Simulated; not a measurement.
# B4Os6Lu2, r2SCAN: a self-consistent calculation at fixed positions

Program: an electronic-structure code (development build), plane waves with its own PAW datasets. The cell is a slab in vacuum. It was generated, and needn't be a real material.

## Input

Lengths are in Å, energies in eV and positions fractional. Keys for the starting density, mixing and convergence are left out.

```yaml
crystal:
  lattice:
    - [5.543835, 0.0, 0.0]
    - [-2.764531, -4.811258, 0.0]
    - [0.0, 0.0, 21.69590337]
  atoms:
    - { symbol: B, position: [0.677771, 0.342649, 0.4674517] }
    - { symbol: B, position: [0.706267, 0.341814, 0.60036712] }
    - { symbol: B, position: [0.382946, 0.746746, 0.46462361] }
    - { symbol: B, position: [0.335858, 0.680883, 0.60822097] }
    - { symbol: Os, position: [0.980231, 0.476901, 0.39177903] }
    - { symbol: Os, position: [0.997689, 0.466134, 0.52977876] }
    - { symbol: Os, position: [0.474457, 0.506289, 0.39566344] }
    - { symbol: Os, position: [0.542535, 0.517854, 0.52824842] }
    - { symbol: Os, position: [0.48662, 0.991968, 0.39286022] }
    - { symbol: Os, position: [0.489624, 0.01543, 0.53562503] }
    - { symbol: Lu, position: [0.007416, 0.00774, 0.46835964] }
    - { symbol: Lu, position: [0.010871, 0.031361, 0.60158787] }
kpoints:
  mp_grid: { grid: [4, 4, 1], shift: [0.0, 0.0, 0.0] }
magnetization:
  spin_polarized: false
scf:
  occupations: { method: fermi_dirac }
  lower_state_search: "off"
hamiltonian:
  pseudopotentials: { kind: paw }
  xc: r2scan
efield:
  axis: 3
  dipole_correction: true
  amplitude: 0.291
basis:
  ecutwfc: 500
```

## Result

- Free energy: -98490.5909 eV per cell, -8207.5492 eV per atom (its zero depends on the PAW datasets)
- Energy extrapolated to zero smearing: -98490.4101 eV per cell
- Valence electrons: 158
- k-points at the start of the run: 10
- Spin: not polarised

Electrons near each atom are the smooth valence density's integral over a sphere (radii in Å: B 1.15, Os 1.40, Lu 1.40). The spheres may overlap, only waves up to 11 Å⁻¹ are summed, and the values aren't ionic charges.

| Atom | Electrons |
|---|---|
| B 1 | 3.49 |
| B 2 | 2.79 |
| B 3 | 3.42 |
| B 4 | 2.39 |
| Os 5 | 14.69 |
| Os 6 | 15.26 |
| Os 7 | 14.74 |
| Os 8 | 15.18 |
| Os 9 | 14.91 |
| Os 10 | 15.35 |
| Lu 11 | 22.92 |
| Lu 12 | 22.76 |

Long-wave Fourier components of the smooth valence density, as its integral over the cell times exp(-iG·r), in electrons:

| h k l | d, Å | Re | Im |
|---|---|---|---|
| 0 0 1 | 21.696 | -138 | -8.11 |
| 0 0 2 | 10.848 | 88.6 | 10.3 |
| 0 0 3 | 7.232 | -31.2 | -4.60 |
| 0 0 4 | 5.424 | -11.1 | -5.80 |
| 0 1 0 | 4.811 | 13.3 | -7.79 |
| 1 0 0 | 4.807 | 12.9 | -0.48 |
| 1 -1 0 | 4.800 | 11.3 | 3.53 |
| 0 1 1 | 4.697 | -9.93 | 19.5 |
| 0 1 -1 | 4.697 | -14.4 | -5.85 |
| 1 0 1 | 4.693 | -12.4 | 12.3 |
| 1 0 -1 | 4.693 | -11.0 | -12.5 |
| 1 -1 1 | 4.687 | -10.9 | 9.78 |
| 1 -1 -1 | 4.687 | -10.8 | -14.6 |
| 0 1 2 | 4.398 | 5.03 | -22.2 |

This state isn't known to be the ground state.
